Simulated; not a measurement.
# LuMn6Ge6, r2SCAN: a self-consistent calculation at fixed positions

Program: an electronic-structure code (development build), plane waves with its own PAW datasets. The cell is a slab in vacuum. It was generated, and needn't be a real material.

## Input

Lengths are in Å, energies in eV and positions fractional. Keys for the starting density, mixing and convergence are left out.

```yaml
crystal:
  lattice:
    - [5.184592, 0.0, 0.0]
    - [-2.712104, 4.486315, 0.0]
    - [0.0, 0.0, 16.421672]
  atoms:
    - { symbol: Lu, position: [0.070906, 0.006916, 0.060586] }
    - { symbol: Mn, position: [0.488296, 0.397407, 0.183656] }
    - { symbol: Mn, position: [0.952006, 0.424836, 0.183261] }
    - { symbol: Mn, position: [0.48849, 0.940206, 0.187757] }
    - { symbol: Mn, position: [0.510054, 0.912376, 0.447969] }
    - { symbol: Mn, position: [0.934989, 0.313746, 0.440021] }
    - { symbol: Mn, position: [0.490446, 0.356423, 0.436288] }
    - { symbol: Ge, position: [0.3473, 0.569439, 0.3198] }
    - { symbol: Ge, position: [0.679835, 0.271446, 0.325162] }
    - { symbol: Ge, position: [0.346895, 0.679743, 0.047383] }
    - { symbol: Ge, position: [0.66035, 0.307644, 0.06447] }
    - { symbol: Ge, position: [0.958501, 0.950779, 0.229021] }
    - { symbol: Ge, position: [0.002477, 0.887402, 0.409242] }
kpoints:
  mp_grid: { grid: [4, 4, 1], shift: [0.5, 0.0, 0.0] }
magnetization:
  spin_polarized: false
scf:
  occupations: { method: fermi_dirac }
  lower_state_search: "off"
hamiltonian:
  pseudopotentials: { kind: paw }
  xc: r2scan
basis:
  ecutwfc: 500
```

## Result

- Free energy: -63975.5959 eV per cell, -4921.1997 eV per atom (its zero depends on the PAW datasets)
- Energy extrapolated to zero smearing: -63975.2988 eV per cell
- Valence electrons: 199
- k-points at the start of the run: 8
- Spin: not polarised

Electrons near each atom are the smooth valence density's integral over a sphere (radii in Å: Lu 1.40, Mn 1.40, Ge 1.40). The spheres may overlap, only waves up to 11 Å⁻¹ are summed, and the values aren't ionic charges.

| Atom | Electrons |
|---|---|
| Lu 1 | 22.94 |
| Mn 2 | 14.83 |
| Mn 3 | 14.75 |
| Mn 4 | 14.73 |
| Mn 5 | 14.71 |
| Mn 6 | 14.88 |
| Mn 7 | 14.82 |
| Ge 8 | 12.91 |
| Ge 9 | 13.32 |
| Ge 10 | 12.90 |
| Ge 11 | 13.25 |
| Ge 12 | 13.01 |
| Ge 13 | 12.93 |

Long-wave Fourier components of the smooth valence density, as its integral over the cell times exp(-iG·r), in electrons:

| h k l | d, Å | Re | Im |
|---|---|---|---|
| 0 0 1 | 16.422 | 2.99 | -121 |
| 0 0 2 | 8.211 | 15.9 | -6.45 |
| 0 0 3 | 5.474 | -13.4 | -58.8 |
| 1 -1 0 | 4.541 | -6.18 | -4.90 |
| 0 1 0 | 4.486 | 7.70 | -20.4 |
| 1 0 0 | 4.437 | -9.80 | 2.20 |
| 1 -1 1 | 4.377 | 5.58 | -4.47 |
| 1 -1 -1 | 4.377 | 10.9 | -12.7 |
| 0 1 1 | 4.328 | -6.63 | 6.91 |
| 0 1 -1 | 4.328 | 20.4 | 5.96 |
| 1 0 1 | 4.283 | 14.2 | -5.14 |
| 1 0 -1 | 4.283 | 4.49 | -19.5 |
| 0 0 4 | 4.105 | 2.13 | 23.3 |
| 1 -1 2 | 3.974 | -6.08 | -6.80 |

This state isn't known to be the ground state.
